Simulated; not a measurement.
# Re4Tm6Ga6, r2SCAN: a self-consistent calculation at fixed positions

Program: an electronic-structure code (development build), plane waves with its own PAW datasets. The cell is a known structure type with other elements put in, at an estimated volume. It was generated, and needn't be a real material.

## Input

Lengths are in Å, energies in eV and positions fractional. Keys for the starting density, mixing and convergence are left out.

```yaml
crystal:
  lattice:
    - [4.079028, 7.065079, 0.0]
    - [-4.079028, 7.065079, 0.0]
    - [0.0, 0.0, 5.63992]
  atoms:
    - { symbol: Re, position: [0.3333, 0.3334, 0.0] }
    - { symbol: Re, position: [0.6666, 0.6667, 0.5] }
    - { symbol: Re, position: [0.6667, 0.6666, 0.0] }
    - { symbol: Re, position: [0.3334, 0.3333, 0.5] }
    - { symbol: Tm, position: [0.244, 0.756, 0.25] }
    - { symbol: Tm, position: [0.244, 0.0, 0.75] }
    - { symbol: Tm, position: [0.0, 0.244, 0.25] }
    - { symbol: Tm, position: [0.756, 0.244, 0.75] }
    - { symbol: Tm, position: [0.756, 0.0, 0.25] }
    - { symbol: Tm, position: [0.0, 0.756, 0.75] }
    - { symbol: Ga, position: [0.61, 0.39, 0.25] }
    - { symbol: Ga, position: [0.61, 0.0, 0.75] }
    - { symbol: Ga, position: [0.0, 0.61, 0.25] }
    - { symbol: Ga, position: [0.39, 0.61, 0.75] }
    - { symbol: Ga, position: [0.39, 0.0, 0.25] }
    - { symbol: Ga, position: [0.0, 0.39, 0.75] }
kpoints:
  mp_grid: { grid: [3, 3, 3], shift: [0.0, 0.0, 0.5] }
magnetization:
  spin_polarized: false
scf:
  occupations: { method: fermi_dirac, width: 0.02 }
  lower_state_search: standard
hamiltonian:
  pseudopotentials: { kind: paw }
  xc: r2scan
basis:
  ecutwfc: 500
```

## Result

- Free energy: -143797.1422 eV per cell, -8987.3214 eV per atom (its zero depends on the PAW datasets)
- Energy extrapolated to zero smearing: -143797.0800 eV per cell
- Valence electrons: 276
- k-points at the start of the run: 10
- Spin: not polarised

Electrons near each atom are the smooth valence density's integral over a sphere (radii in Å: Re 1.40, Tm 1.40, Ga 1.40). The spheres may overlap, only waves up to 11 Å⁻¹ are summed, and the values aren't ionic charges.

| Atom | Electrons |
|---|---|
| Re 1 | 13.26 |
| Re 2 | 13.26 |
| Re 3 | 13.26 |
| Re 4 | 13.26 |
| Tm 5 | 20.92 |
| Tm 6 | 20.91 |
| Tm 7 | 20.91 |
| Tm 8 | 20.92 |
| Tm 9 | 20.91 |
| Tm 10 | 20.91 |
| Ga 11 | 12.17 |
| Ga 12 | 12.17 |
| Ga 13 | 12.17 |
| Ga 14 | 12.17 |
| Ga 15 | 12.17 |
| Ga 16 | 12.17 |

Long-wave Fourier components of the smooth valence density, as its integral over the cell times exp(-iG·r), in electrons:

| h k l | d, Å | Re | Im |
|---|---|---|---|
| 1 0 0 | 7.065 | 5.67 | 0.00 |
| 0 1 0 | 7.065 | 5.67 | 0.00 |
| 1 1 0 | 7.065 | 5.68 | 0.00 |
| 1 -1 0 | 4.079 | -19.4 | 0.00 |
| 2 1 0 | 4.079 | -19.4 | 0.00 |
| 1 2 0 | 4.079 | -19.4 | 0.00 |
| 2 0 0 | 3.533 | -26.3 | 0.00 |
| 0 2 0 | 3.533 | -26.3 | 0.00 |
| 2 2 0 | 3.533 | -26.4 | 0.00 |
| 1 -1 1 | 3.305 | 20.5 | 0.00 |
| 1 -1 -1 | 3.305 | -20.5 | 0.00 |
| 2 1 1 | 3.305 | -20.5 | 0.00 |
| 2 1 -1 | 3.305 | 20.5 | 0.00 |
| 1 2 1 | 3.305 | 20.5 | 0.00 |

This state isn't known to be the ground state.
